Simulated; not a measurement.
# SmCl2, PBEsol +U with spin-orbit coupling: a self-consistent calculation at fixed positions

Program: an electronic-structure code (development build), plane waves with its own PAW datasets. The cell is a known structure type with other elements put in, at an estimated volume. It was generated, and needn't be a real material.

## Input

Lengths are in Å, energies in eV and positions fractional. Keys for the starting density, mixing and convergence are left out.

```yaml
crystal:
  lattice:
    - [0.0, 3.40499403, 3.40499403]
    - [3.40499403, 0.0, 3.40499403]
    - [3.40499403, 3.40499403, 0.0]
  atoms:
    - { symbol: Sm, position: [0.0, 0.0, 0.0] }
    - { symbol: Cl, position: [0.25, 0.25, 0.25] }
    - { symbol: Cl, position: [0.75, 0.75, 0.75] }
kpoints:
  mp_grid: { grid: [5, 5, 5], shift: [0.0, 0.0, 0.0] }
magnetization:
  noncollinear: true
  spin_orbit: true
scf:
  occupations: { method: gaussian, width: 0.0374 }
hamiltonian:
  pseudopotentials: { kind: paw_fr }
  xc: pbesol
  hubbard:
    projectors: all-electron-ortho-atomic
    sites: [{ species: Sm, l: f, u_eff: 5.77 }]
basis:
  ecutwfc: 420
```

## Result

- Free energy: -10277.1762 eV per cell, -3425.7254 eV per atom (its zero depends on the PAW datasets)
- Energy extrapolated to zero smearing: -10277.1762 eV per cell
- Valence electrons: 30
- k-points at the start of the run: 10
- Spin: spinor wavefunctions, with every site's spin moment under 0.01 μB

Electrons near each atom are the smooth valence density's integral over a sphere (radii in Å: Sm 1.40, Cl 1.28). The spheres may overlap, only waves up to 11 Å⁻¹ are summed, and the values aren't ionic charges.

| Atom | Electrons |
|---|---|
| Sm 1 | 13.77 |
| Cl 2 | 6.26 |
| Cl 3 | 6.26 |

Eigenvalues of the Hubbard occupation matrices (spin and orbital together):

- Sm 1 4f: 0.00 0.00 0.00 0.00 0.00 0.00 0.00 0.00 0.99 0.99 0.99 0.99 0.99 0.99

Long-wave Fourier components of the smooth valence density, as the integral over the cell of the density times exp(-iG·r), in electrons:

| h k l | d, Å | Re | Im |
|---|---|---|---|
| 0 0 1 | 3.932 | 10.9 | 0.00 |
| 0 1 0 | 3.932 | 10.9 | 0.00 |
| 1 0 0 | 3.932 | 10.9 | 0.00 |
| 1 1 1 | 3.932 | 10.9 | 0.00 |
| 0 1 1 | 3.405 | 1.55 | 0.00 |
| 1 0 1 | 3.405 | 1.55 | 0.00 |
| 1 1 0 | 3.405 | 1.55 | 0.00 |
| 0 1 -1 | 2.408 | 11.7 | 0.00 |
| 1 0 -1 | 2.408 | 11.7 | 0.00 |
| 1 1 2 | 2.408 | 11.7 | 0.00 |
| 1 -1 0 | 2.408 | 11.7 | 0.00 |
| 1 2 1 | 2.408 | 11.7 | 0.00 |
| 2 1 1 | 2.408 | 11.7 | 0.00 |
| 0 1 2 | 2.053 | 5.53 | 0.00 |

A later search on this cell and these settings reached a lower state, so the state above isn't the ground state. An open f shell has many self-consistent states, and a run often ends in a higher one.
